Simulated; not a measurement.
# Ir4Lu4Si4, PBE: a self-consistent calculation at fixed positions

Program: an electronic-structure code (development build), plane waves with its own PAW datasets. The cell is disordered. It was generated, and needn't be a real material.

## Input

Lengths are in Å, energies in eV and positions fractional. Keys for the starting density, mixing and convergence are left out.

```yaml
crystal:
  lattice:
    - [6.029863, 0.997121, -0.258937]
    - [-0.275857, 5.47045, -0.009383]
    - [-0.240891, -0.034664, 6.628486]
  atoms:
    - { symbol: Ir, position: [0.255155, 0.602183, 0.028403] }
    - { symbol: Ir, position: [0.840113, 0.524095, 0.714179] }
    - { symbol: Ir, position: [0.056592, 0.080743, 0.562537] }
    - { symbol: Ir, position: [0.888033, 0.463049, 0.100935] }
    - { symbol: Lu, position: [0.565334, 0.233243, 0.876158] }
    - { symbol: Lu, position: [0.283555, 0.167693, 0.228074] }
    - { symbol: Lu, position: [0.613326, 0.731897, 0.358842] }
    - { symbol: Lu, position: [0.245593, 0.546303, 0.571979] }
    - { symbol: Si, position: [0.304542, 0.910862, 0.821054] }
    - { symbol: Si, position: [0.982648, 0.050433, 0.925166] }
    - { symbol: Si, position: [0.967745, 0.891666, 0.244298] }
    - { symbol: Si, position: [0.710892, 0.193751, 0.318163] }
kpoints:
  mp_grid: { grid: [3, 4, 3], shift: [0.5, 0.0, 0.5] }
magnetization:
  spin_polarized: false
scf:
  occupations: { method: cold, width: 0.0218 }
  lower_state_search: "off"
hamiltonian:
  pseudopotentials: { kind: paw }
  xc: pbe
basis:
  ecutwfc: 420
```

## Result

- Free energy: -109213.9075 eV per cell, -9101.1590 eV per atom (its zero depends on the PAW datasets)
- Energy extrapolated to zero smearing: -109213.9071 eV per cell
- Valence electrons: 184
- k-points at the start of the run: 19
- Spin: not polarised

Electrons near each atom are the smooth valence density's integral over a sphere (radii in Å: Ir 1.40, Lu 1.40, Si 1.40). The spheres may overlap, only waves up to 11 Å⁻¹ are summed, and the values aren't ionic charges.

| Atom | Electrons |
|---|---|
| Ir 1 | 16.19 |
| Ir 2 | 15.91 |
| Ir 3 | 16.21 |
| Ir 4 | 16.24 |
| Lu 5 | 23.22 |
| Lu 6 | 23.34 |
| Lu 7 | 23.13 |
| Lu 8 | 23.06 |
| Si 9 | 4.23 |
| Si 10 | 3.87 |
| Si 11 | 4.02 |
| Si 12 | 3.75 |

Long-wave Fourier components of the smooth valence density, as its integral over the cell times exp(-iG·r), in electrons:

| h k l | d, Å | Re | Im |
|---|---|---|---|
| 0 0 1 | 6.612 | -2.78 | -7.10 |
| 1 0 0 | 6.059 | -4.76 | -17.5 |
| 0 1 0 | 5.442 | -29.3 | -12.6 |
| 1 0 -1 | 4.654 | 0.12 | -0.73 |
| 1 0 1 | 4.301 | -16.5 | 14.7 |
| 1 1 0 | 4.298 | -13.4 | -3.64 |
| 0 1 1 | 4.210 | 4.85 | -37.0 |
| 0 1 -1 | 4.194 | -12.2 | -9.59 |
| 1 -1 0 | 3.838 | 2.61 | -4.21 |
| 1 1 -1 | 3.694 | 28.1 | -13.7 |
| 1 1 1 | 3.519 | -25.1 | 44.6 |
| 1 -1 -1 | 3.398 | -39.0 | -4.13 |
| 0 0 2 | 3.306 | -0.74 | -6.78 |
| 1 -1 1 | 3.246 | -20.2 | -56.3 |

This state isn't known to be the ground state.
